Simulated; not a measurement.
# V2I2O2, ωPBEh: a self-consistent calculation at fixed positions

Program: an electronic-structure code (development build), plane waves with its own PAW datasets. The cell is a known structure type with other elements put in, at an estimated volume. It was generated, and needn't be a real material.

## Input

Lengths are in Å, energies in eV and positions fractional. Keys for the starting density, mixing and convergence are left out.

```yaml
crystal:
  lattice:
    - [4.213559, 0.0, 0.0]
    - [0.0, 3.678504, 0.0]
    - [0.0, 0.0, 8.817263]
  atoms:
    - { symbol: V, position: [0.0, 0.5, 0.1148], spin: 2.0 }
    - { symbol: V, position: [0.5, 0.0, 0.8852], spin: 2.0 }
    - { symbol: I, position: [0.0, 0.0, 0.3279] }
    - { symbol: I, position: [0.5, 0.5, 0.6721] }
    - { symbol: O, position: [0.0, 0.0, 0.9542] }
    - { symbol: O, position: [0.5, 0.5, 0.0458] }
kpoints:
  mp_grid: { grid: [4, 5, 2], shift: [0, 0, 0] }
magnetization:
  spin_polarized: true
scf:
  occupations: { method: gaussian, width: 0.1729 }
hamiltonian:
  pseudopotentials: { kind: paw }
  xc: wpbeh
basis:
  ecutwfc: 420
```

## Result

- Free energy: -21990.5061 eV per cell, -3665.0843 eV per atom (its zero depends on the PAW datasets)
- Energy extrapolated to zero smearing: -21990.5061 eV per cell
- Valence electrons: 72
- k-points at the start of the run: 18
- Spin: collinear
- Total spin moment of the cell: about 4.0 μB

Electrons near each atom are the smooth valence density's integral over a sphere (radii in Å: V 1.40, I 1.40, O 0.95). The spheres may overlap, only waves up to 11 Å⁻¹ are summed, and the values aren't ionic charges. The spin moments are the program's own, from other spheres that don't overlap.

| Atom | Electrons | Spin moment, μB |
|---|---|---|
| V 1 | 11.79 | 1.70 |
| V 2 | 11.79 | 1.70 |
| I 3 | 15.19 | -0.03 |
| I 4 | 15.19 | -0.03 |
| O 5 | 5.61 | -0.02 |
| O 6 | 5.61 | -0.02 |

Long-wave Fourier components of the smooth valence density, as its integral over the cell times exp(-iG·r), in electrons:

| h k l | d, Å | Re | Im |
|---|---|---|---|
| 0 0 1 | 8.817 | 14.5 | 0.00 |
| 0 0 2 | 4.409 | -3.12 | 0.00 |
| 1 0 1 | 3.802 | 0.00 | -30.8 |
| 1 0 -1 | 3.802 | 0.00 | 30.8 |
| 0 1 1 | 3.395 | 0.00 | -5.37 |
| 0 1 -1 | 3.395 | 0.00 | 5.37 |
| 1 0 2 | 3.046 | 0.00 | 5.43 |
| 1 0 -2 | 3.046 | 0.00 | -5.43 |
| 0 0 3 | 2.939 | 16.4 | 0.00 |
| 0 1 2 | 2.824 | 0.00 | 36.1 |
| 0 1 -2 | 2.824 | 0.00 | -36.1 |
| 1 1 0 | 2.771 | 11.9 | 0.00 |
| 1 -1 0 | 2.771 | 11.9 | 0.00 |
| 1 1 1 | 2.644 | -11.7 | 0.00 |

This state isn't known to be the ground state. A hybrid can settle in a wrong state on a partly filled d or f shell, so these values are doubtful.
